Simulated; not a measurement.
# Ni5Hg, r2SCAN: a self-consistent calculation at fixed positions

Program: an electronic-structure code (development build), plane waves with its own PAW datasets. The cell is a known structure type with other elements put in, then strained and with its atoms displaced. It was generated, and needn't be a real material.

## Input

Lengths are in Å, energies in eV and positions fractional. Keys for the starting density, mixing and convergence are left out.

```yaml
crystal:
  lattice:
    - [2.351863, 4.069437, 0.003436]
    - [-2.357938, 4.072945, 0.00867]
    - [-0.004379, 0.005849, 3.918027]
  atoms:
    - { symbol: Ni, position: [0.344847, 0.32438, 0.99677] }
    - { symbol: Ni, position: [0.639154, 0.672435, 0.994218] }
    - { symbol: Ni, position: [0.495562, 0.501112, 0.512533] }
    - { symbol: Ni, position: [0.490835, 0.986886, 0.520532] }
    - { symbol: Ni, position: [0.975773, 0.510285, 0.499315] }
    - { symbol: Hg, position: [0.0057, 0.97472, 0.995256] }
kpoints:
  mp_grid: { grid: [5, 5, 5], shift: [0.0, 0.5, 0.0] }
magnetization:
  spin_polarized: false
scf:
  occupations: { method: fermi_dirac }
  lower_state_search: "off"
hamiltonian:
  pseudopotentials: { kind: paw }
  xc: r2scan
basis:
  ecutwfc: 500
```

## Result

- Free energy: -43052.4460 eV per cell, -7175.4077 eV per atom (its zero depends on the PAW datasets)
- Energy extrapolated to zero smearing: -43052.3108 eV per cell
- Valence electrons: 110
- k-points at the start of the run: 63
- Spin: not polarised

Electrons near each atom are the smooth valence density's integral over a sphere (radii in Å: Ni 1.38, Hg 1.40). The spheres may overlap, only waves up to 11 Å⁻¹ are summed, and the values aren't ionic charges.

| Atom | Electrons |
|---|---|
| Ni 1 | 17.89 |
| Ni 2 | 18.01 |
| Ni 3 | 18.00 |
| Ni 4 | 18.01 |
| Ni 5 | 17.90 |
| Hg 6 | 18.69 |

Long-wave Fourier components of the smooth valence density, as its integral over the cell times exp(-iG·r), in electrons:

| h k l | d, Å | Re | Im |
|---|---|---|---|
| 0 1 0 | 4.080 | -14.3 | 4.64 |
| 1 0 0 | 4.074 | -18.6 | -0.45 |
| 1 1 0 | 4.071 | -13.2 | -2.09 |
| 0 0 1 | 3.918 | -0.03 | 4.39 |
| 0 1 1 | 2.831 | 12.5 | 0.43 |
| 1 1 1 | 2.827 | 13.7 | 2.94 |
| 1 0 -1 | 2.825 | 9.13 | 0.78 |
| 1 0 1 | 2.824 | 9.13 | -5.04 |
| 0 1 -1 | 2.821 | 13.2 | -0.99 |
| 1 1 -1 | 2.819 | 12.9 | 4.05 |
| 1 -1 0 | 2.355 | 21.3 | -2.78 |
| 1 2 0 | 2.353 | 21.4 | 1.87 |
| 2 1 0 | 2.350 | 21.0 | 2.33 |
| 0 2 0 | 2.040 | 27.0 | 2.50 |

This state isn't known to be the ground state.
